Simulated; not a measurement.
# O8Br2Gd2Bi4, r2SCAN +U: a self-consistent calculation at fixed positions

Program: an electronic-structure code (development build), plane waves with its own PAW datasets. The cell is strained, with displaced atoms. It was generated, and needn't be a real material.

## Input

Lengths are in Å, energies in eV and positions fractional. Keys for the starting density, mixing and convergence are left out.

```yaml
crystal:
  lattice:
    - [7.991915, -0.021418, 0.014934]
    - [-0.010709, 4.029505, 0.059282]
    - [0.01758, 0.139569, 9.29573]
  atoms:
    - { symbol: O, position: [0.244945, 0.982292, 0.855279], spin: 0.0 }
    - { symbol: O, position: [0.755273, 0.994183, 0.858116], spin: 0.0 }
    - { symbol: O, position: [0.994955, 0.539804, 0.838489], spin: 0.0 }
    - { symbol: O, position: [0.523304, 0.496391, 0.844646], spin: 0.0 }
    - { symbol: O, position: [0.236638, 0.03535, 0.152461], spin: 0.0 }
    - { symbol: O, position: [0.75618, 0.972558, 0.135037], spin: 0.0 }
    - { symbol: O, position: [0.998236, 0.489408, 0.168923], spin: 0.0 }
    - { symbol: O, position: [0.50618, 0.50872, 0.157037], spin: 0.0 }
    - { symbol: Br, position: [0.999782, 0.942511, 0.508599], spin: 0.0 }
    - { symbol: Br, position: [0.503994, 0.997044, 0.502281], spin: 0.0 }
    - { symbol: Gd, position: [0.004326, 0.034029, 0.002764], spin: 7.0 }
    - { symbol: Gd, position: [0.501511, 0.972807, 0.99543], spin: -7.0 }
    - { symbol: Bi, position: [0.246703, 0.495729, 0.722214], spin: 0.0 }
    - { symbol: Bi, position: [0.735012, 0.538599, 0.718998], spin: 0.0 }
    - { symbol: Bi, position: [0.255412, 0.514463, 0.265307], spin: 0.0 }
    - { symbol: Bi, position: [0.752136, 0.512858, 0.269207], spin: 0.0 }
kpoints:
  mp_grid: { grid: [3, 5, 2], shift: [0.0, 0.5, 0.5] }
magnetization:
  spin_polarized: true
scf:
  occupations: { method: fermi_dirac }
  lower_state_search: "off"
hamiltonian:
  pseudopotentials: { kind: paw }
  xc: r2scan
  hubbard:
    projectors: atomic
    sites: [{ species: Gd, l: f, u: 3.58, j: 0.97 }]
basis:
  ecutwfc: 500
```

## Result

- Free energy: -78482.4284 eV per cell, -4905.1518 eV per atom (its zero depends on the PAW datasets)
- Energy extrapolated to zero smearing: -78482.4284 eV per cell
- Valence electrons: 158
- k-points at the start of the run: 15
- Spin: collinear
- Total spin moment of the cell: about 0.0 μB

Electrons near each atom are the smooth valence density's integral over a sphere (radii in Å: O 0.95, Br 1.40, Gd 1.40, Bi 1.40). The spheres may overlap, only waves up to 11 Å⁻¹ are summed, and the values aren't ionic charges. The spin moments are the program's own, from other spheres that don't overlap.

| Atom | Electrons | Spin moment, μB |
|---|---|---|
| O 1 | 5.66 | 0.00 |
| O 2 | 5.66 | 0.00 |
| O 3 | 5.64 | -0.01 |
| O 4 | 5.73 | 0.01 |
| O 5 | 5.70 | 0.00 |
| O 6 | 5.69 | 0.00 |
| O 7 | 5.71 | -0.01 |
| O 8 | 5.71 | 0.01 |
| Br 9 | 6.08 | 0.00 |
| Br 10 | 6.08 | 0.00 |
| Gd 11 | 15.64 | 6.89 |
| Gd 12 | 15.60 | -6.91 |
| Bi 13 | 12.51 | 0.00 |
| Bi 14 | 12.69 | 0.00 |
| Bi 15 | 12.65 | 0.00 |
| Bi 16 | 12.66 | 0.00 |

Long-wave Fourier components of the smooth valence density, as its integral over the cell times exp(-iG·r), in electrons:

| h k l | d, Å | Re | Im |
|---|---|---|---|
| 0 0 1 | 9.293 | 39.5 | 0.17 |
| 1 0 0 | 7.992 | -0.02 | 1.26 |
| 1 0 1 | 6.071 | -0.56 | -1.03 |
| 1 0 -1 | 6.048 | 1.27 | 1.77 |
| 0 0 2 | 4.646 | -18.9 | -3.10 |
| 0 1 0 | 4.028 | -6.02 | 6.55 |
| 1 0 2 | 4.024 | -0.98 | -0.29 |
| 1 0 -2 | 4.010 | -0.01 | 2.30 |
| 2 0 0 | 3.996 | -5.52 | -4.36 |
| 0 1 1 | 3.737 | 21.2 | -0.38 |
| 2 0 1 | 3.676 | 23.3 | -1.05 |
| 2 0 -1 | 3.666 | 16.8 | -1.81 |
| 0 1 -1 | 3.656 | 25.9 | -2.74 |
| 1 -1 0 | 3.605 | 5.61 | 1.87 |

This state isn't known to be the ground state.
